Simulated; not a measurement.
# TmBa2Cu2S5, PBE +U: a self-consistent calculation at fixed positions

Program: an electronic-structure code (development build), plane waves with its own PAW datasets. The cell is a known structure type with other elements put in, at an estimated volume. It was generated, and needn't be a real material.

## Input

Lengths are in Å, energies in eV and positions fractional. Keys for the starting density, mixing and convergence are left out.

```yaml
crystal:
  lattice:
    - [0.0, 4.10846347, 0.0]
    - [6.76854878, -2.05423123, 0.0]
    - [-2.69105924, 2.05423123, -8.40061467]
  atoms:
    - { symbol: Tm, position: [0.0, 0.0, 0.0] }
    - { symbol: Ba, position: [0.17549, 0.65858, 0.3076] }
    - { symbol: Ba, position: [0.82451, 0.34142, 0.6924] }
    - { symbol: Cu, position: [0.55513, 0.81054, 0.70028] }
    - { symbol: Cu, position: [0.44487, 0.18946, 0.29972] }
    - { symbol: S, position: [0.14893, 0.9839, 0.68604] }
    - { symbol: S, position: [0.85107, 0.0161, 0.31396] }
    - { symbol: S, position: [0.38445, 0.70392, 0.93502] }
    - { symbol: S, position: [0.61555, 0.29608, 0.06498] }
    - { symbol: S, position: [0.5, 0.5, 0.5] }
kpoints:
  mp_grid: { grid: [5, 3, 2], shift: [0.0, 0.5, 0.5] }
magnetization:
  spin_polarized: true
scf:
  occupations: { method: fermi_dirac }
hamiltonian:
  pseudopotentials: { kind: paw }
  xc: pbe
  hubbard:
    projectors: all-electron-ortho-atomic
    sites: [{ species: Cu, l: d, u_eff: 3.5 }]
basis:
  ecutwfc: 420
```

## Result

- Free energy: -42584.7473 eV per cell, -4258.4747 eV per atom (its zero depends on the PAW datasets)
- Energy extrapolated to zero smearing: -42584.5814 eV per cell
- Valence electrons: 111
- k-points at the start of the run: 15
- Spin: collinear
- Total spin moment of the cell: about 1.9 μB

Electrons near each atom are the smooth valence density's integral over a sphere (radii in Å: Tm 1.40, Ba 1.40, Cu 1.40, S 1.32). The spheres may overlap, only waves up to 11 Å⁻¹ are summed, and the values aren't ionic charges. The spin moments are the program's own, from other spheres that don't overlap.

| Atom | Electrons | Spin moment, μB |
|---|---|---|
| Tm 1 | 20.77 | 1.62 |
| Ba 2 | 7.37 | 0.00 |
| Ba 3 | 7.37 | 0.00 |
| Cu 4 | 18.65 | 0.02 |
| Cu 5 | 18.65 | 0.02 |
| S 6 | 5.36 | 0.02 |
| S 7 | 5.36 | 0.02 |
| S 8 | 5.30 | 0.04 |
| S 9 | 5.30 | 0.04 |
| S 10 | 5.45 | 0.00 |

Long-wave Fourier components of the smooth valence density, as its integral over the cell times exp(-iG·r), in electrons:

| h k l | d, Å | Re | Im |
|---|---|---|---|
| 0 0 1 | 8.401 | 4.63 | 0.00 |
| 0 1 0 | 6.446 | 27.7 | 0.00 |
| 0 1 -1 | 6.089 | 42.1 | 0.00 |
| 0 1 1 | 4.494 | -8.28 | 0.00 |
| 0 0 2 | 4.200 | -12.4 | 0.00 |
| 0 1 -2 | 4.145 | -5.01 | 0.00 |
| 1 -1 1 | 3.893 | -12.8 | 0.00 |
| 1 0 0 | 3.893 | -12.8 | 0.00 |
| 1 0 1 | 3.737 | 11.1 | 0.00 |
| 1 -1 0 | 3.737 | 11.1 | 0.00 |
| 0 2 -1 | 3.373 | 41.0 | 0.00 |
| 1 -1 2 | 3.358 | 31.8 | 0.00 |
| 1 0 -1 | 3.358 | 31.8 | 0.00 |
| 0 2 0 | 3.223 | -4.71 | 0.00 |

This state isn't known to be the ground state. An open f shell has many self-consistent states, and a run often ends in a higher one.
